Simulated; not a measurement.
# CrCl3Cs, PBE +U: a self-consistent calculation at fixed positions

Program: an electronic-structure code (development build), plane waves with its own PAW datasets. The cell is a known structure type with other elements put in, at an estimated volume. It was generated, and needn't be a real material.

## Input

Lengths are in Å, energies in eV and positions fractional. Keys for the starting density, mixing and convergence are left out.

```yaml
crystal:
  lattice:
    - [5.08802143, 0.0, 0.0]
    - [0.0, 5.08802143, 0.0]
    - [0.0, 0.0, 5.08802143]
  atoms:
    - { symbol: Cr, position: [0.0, 0.0, 0.0], spin: 3.0 }
    - { symbol: Cl, position: [0.5, 0.0, 0.0] }
    - { symbol: Cl, position: [0.0, 0.5, 0.0] }
    - { symbol: Cl, position: [0.0, 0.0, 0.5] }
    - { symbol: Cs, position: [0.5, 0.5, 0.5] }
kpoints:
  mp_grid: { grid: [4, 4, 4], shift: [0.5, 0.5, 0.5] }
magnetization:
  spin_polarized: true
scf:
  occupations: { method: fermi_dirac }
hamiltonian:
  pseudopotentials: { kind: paw }
  xc: pbe
  hubbard:
    sites: [{ species: Cr, l: d, u_eff: 2.62 }]
    projectors: all-electron-ortho-atomic
basis:
  ecutwfc: 420
```

## Result

- Free energy: -12292.9643 eV per cell, -2458.5929 eV per atom (its zero depends on the PAW datasets)
- Energy extrapolated to zero smearing: -12292.9520 eV per cell
- Valence electrons: 44
- k-points at the start of the run: 4
- Spin: collinear
- Total spin moment of the cell: about 4.0 μB

Electrons near each atom are the smooth valence density's integral over a sphere (radii in Å: Cr 1.40, Cl 1.28, Cs 1.40). The spheres may overlap, only waves up to 11 Å⁻¹ are summed, and the values aren't ionic charges. The spin moments are the program's own, from other spheres that don't overlap.

| Atom | Electrons | Spin moment, μB |
|---|---|---|
| Cr 1 | 12.87 | 3.63 |
| Cl 2 | 6.25 | -0.03 |
| Cl 3 | 6.25 | -0.03 |
| Cl 4 | 6.25 | -0.03 |
| Cs 5 | 6.70 | 0.00 |

Eigenvalues of the Hubbard occupation matrices (spin up; spin down):

- Cr 1 3d: 0.67 0.67 0.99 0.99 0.99; 0.04 0.04 0.04 0.10 0.10

Long-wave Fourier components of the smooth valence density, as its integral over the cell times exp(-iG·r), in electrons:

| h k l | d, Å | Re | Im |
|---|---|---|---|
| 0 0 1 | 5.088 | 11.4 | 0.00 |
| 0 1 0 | 5.088 | 11.4 | 0.00 |
| 1 0 0 | 5.088 | 11.4 | 0.00 |
| 0 1 1 | 3.598 | 9.96 | 0.00 |
| 0 1 -1 | 3.598 | 9.96 | 0.00 |
| 1 0 1 | 3.598 | 9.96 | 0.00 |
| 1 0 -1 | 3.598 | 9.96 | 0.00 |
| 1 1 0 | 3.598 | 9.96 | 0.00 |
| 1 -1 0 | 3.598 | 9.96 | 0.00 |
| 1 1 1 | 2.938 | -3.90 | 0.00 |
| 1 1 -1 | 2.938 | -3.90 | 0.00 |
| 1 -1 1 | 2.938 | -3.90 | 0.00 |
| 1 -1 -1 | 2.938 | -3.90 | 0.00 |
| 0 0 2 | 2.544 | 18.3 | 0.00 |

This state isn't known to be the ground state.
